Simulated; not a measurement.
# Sr6As8, r2SCAN: a self-consistent calculation at fixed positions

Program: an electronic-structure code (development build), plane waves with its own PAW datasets. The cell is a known structure type with other elements put in, at an estimated volume. It was generated, and needn't be a real material.

## Input

Lengths are in Å, energies in eV and positions fractional. Keys for the starting density, mixing and convergence are left out.

```yaml
crystal:
  lattice:
    - [-7.298494, 0.0, 2.980133]
    - [0.0, 0.0, 5.960267]
    - [0.0, 8.866394, 2.980133]
  atoms:
    - { symbol: Sr, position: [0.0, 0.25, 0.0] }
    - { symbol: Sr, position: [0.5, 0.5, 0.5] }
    - { symbol: As, position: [0.8376, 0.8348, 0.001] }
    - { symbol: As, position: [0.1624, 0.6734, 0.999] }
    - { symbol: As, position: [0.6624, 0.9224, 0.501] }
    - { symbol: As, position: [0.3376, 0.0858, 0.499] }
    - { symbol: Sr, position: [0.5054, 0.1616, 0.164] }
    - { symbol: Sr, position: [0.4946, 0.831, 0.836] }
    - { symbol: Sr, position: [0.9946, 0.917, 0.664] }
    - { symbol: Sr, position: [0.0054, 0.5756, 0.336] }
    - { symbol: As, position: [0.316, 0.4301, 0.8462] }
    - { symbol: As, position: [0.684, 0.5923, 0.1538] }
    - { symbol: As, position: [0.184, 0.9961, 0.3462] }
    - { symbol: As, position: [0.816, 0.5263, 0.6538] }
kpoints:
  mp_grid: { grid: [3, 4, 2], shift: [0.0, 0.5, 0.5] }
magnetization:
  spin_polarized: false
scf:
  occupations: { method: fermi_dirac }
  lower_state_search: "off"
hamiltonian:
  pseudopotentials: { kind: paw }
  xc: r2scan
basis:
  ecutwfc: 500
```

## Result

- Free energy: -60262.4077 eV per cell, -4304.4577 eV per atom (its zero depends on the PAW datasets)
- Energy extrapolated to zero smearing: -60262.4066 eV per cell
- Valence electrons: 180
- k-points at the start of the run: 12
- Spin: not polarised

Electrons near each atom are the smooth valence density's integral over a sphere (radii in Å: Sr 1.40, As 1.40). The spheres may overlap, only waves up to 11 Å⁻¹ are summed, and the values aren't ionic charges.

| Atom | Electrons |
|---|---|
| Sr 1 | 8.04 |
| Sr 2 | 8.04 |
| As 3 | 14.39 |
| As 4 | 14.39 |
| As 5 | 14.39 |
| As 6 | 14.39 |
| Sr 7 | 8.05 |
| Sr 8 | 8.05 |
| Sr 9 | 8.05 |
| Sr 10 | 8.05 |
| As 11 | 14.29 |
| As 12 | 14.29 |
| As 13 | 14.29 |
| As 14 | 14.29 |

Long-wave Fourier components of the smooth valence density, as its integral over the cell times exp(-iG·r), in electrons:

| h k l | d, Å | Re | Im |
|---|---|---|---|
| 1 0 1 | 5.635 | 14.9 | 0.00 |
| 1 0 -1 | 5.635 | 14.9 | 0.00 |
| 0 1 0 | 5.269 | 0.48 | 26.1 |
| 0 1 1 | 5.269 | -26.0 | 0.48 |
| 1 1 0 | 5.269 | -26.1 | 0.48 |
| 1 1 1 | 5.269 | 0.48 | 26.0 |
| 0 0 2 | 4.433 | 32.4 | 0.00 |
| 1 1 2 | 4.034 | -21.3 | 22.9 |
| 0 1 2 | 4.034 | 22.9 | 21.3 |
| 0 1 -1 | 4.034 | -21.3 | 22.9 |
| 1 1 -1 | 4.034 | 22.9 | 21.3 |
| 1 0 2 | 3.789 | 40.7 | 0.00 |
| 1 0 -2 | 3.789 | -40.7 | 0.00 |
| 1 -1 0 | 3.687 | 18.2 | -20.5 |

This state isn't known to be the ground state.
